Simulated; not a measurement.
# As4Eu2Mn4, PBE: a self-consistent calculation at fixed positions

Program: an electronic-structure code (development build), plane waves with its own PAW datasets. The cell is strained, with displaced atoms. It was generated, and needn't be a real material.

## Input

Lengths are in Å, energies in eV and positions fractional. Keys for the starting density, mixing and convergence are left out.

```yaml
crystal:
  lattice:
    - [6.621936, 3.775494, 0.113864]
    - [-2.112628, 3.611496, -0.036362]
    - [2.381244, 3.695819, 7.140894]
  atoms:
    - { symbol: As, position: [0.979697, 0.31396, 0.281541] }
    - { symbol: As, position: [0.576407, 0.86033, 0.19433] }
    - { symbol: As, position: [0.481372, 0.151005, 0.755374] }
    - { symbol: As, position: [0.957161, 0.594529, 0.725398] }
    - { symbol: Eu, position: [0.960773, 0.032726, 0.016295] }
    - { symbol: Eu, position: [0.505297, 0.417848, 0.996657] }
    - { symbol: Mn, position: [0.34068, 0.702292, 0.611396] }
    - { symbol: Mn, position: [0.859323, 0.180951, 0.561299] }
    - { symbol: Mn, position: [0.146947, 0.821688, 0.358907] }
    - { symbol: Mn, position: [0.671945, 0.264381, 0.375075] }
kpoints:
  mp_grid: { grid: [3, 5, 3], shift: [0.5, 0.5, 0.0] }
magnetization:
  spin_polarized: false
scf:
  occupations: { method: gaussian, width: 0.0547 }
  lower_state_search: "off"
hamiltonian:
  pseudopotentials: { kind: paw }
  xc: pbe
basis:
  ecutwfc: 420
```

## Result

- Free energy: -52535.4334 eV per cell, -5253.5433 eV per atom (its zero depends on the PAW datasets)
- Energy extrapolated to zero smearing: -52535.3889 eV per cell
- Valence electrons: 154
- k-points at the start of the run: 23
- Spin: not polarised

Electrons near each atom are the smooth valence density's integral over a sphere (radii in Å: As 1.40, Eu 1.40, Mn 1.40). The spheres may overlap, only waves up to 11 Å⁻¹ are summed, and the values aren't ionic charges.

| Atom | Electrons |
|---|---|
| As 1 | 14.95 |
| As 2 | 14.16 |
| As 3 | 14.08 |
| As 4 | 14.04 |
| Eu 5 | 14.82 |
| Eu 6 | 14.82 |
| Mn 7 | 13.94 |
| Mn 8 | 14.81 |
| Mn 9 | 14.12 |
| Mn 10 | 14.57 |

Long-wave Fourier components of the smooth valence density, as its integral over the cell times exp(-iG·r), in electrons:

| h k l | d, Å | Re | Im |
|---|---|---|---|
| 0 0 1 | 7.099 | -12.0 | -6.73 |
| 1 0 1 | 6.800 | -3.38 | -4.98 |
| 1 0 0 | 6.630 | 3.71 | 14.5 |
| 1 0 2 | 4.076 | 0.25 | 9.74 |
| 0 1 0 | 4.032 | 7.09 | -13.8 |
| 0 1 1 | 3.994 | -0.59 | -11.9 |
| 1 0 -1 | 3.967 | -19.5 | 8.50 |
| 2 0 1 | 3.810 | -7.67 | 1.39 |
| 1 -1 0 | 3.684 | -28.7 | 4.02 |
| 1 1 1 | 3.651 | -32.8 | -4.77 |
| 0 0 2 | 3.550 | -10.8 | -3.86 |
| 2 0 2 | 3.400 | 17.1 | 5.80 |
| 2 0 0 | 3.315 | 39.6 | 7.25 |
| 1 -1 1 | 3.310 | 54.7 | -4.75 |

This state isn't known to be the ground state.
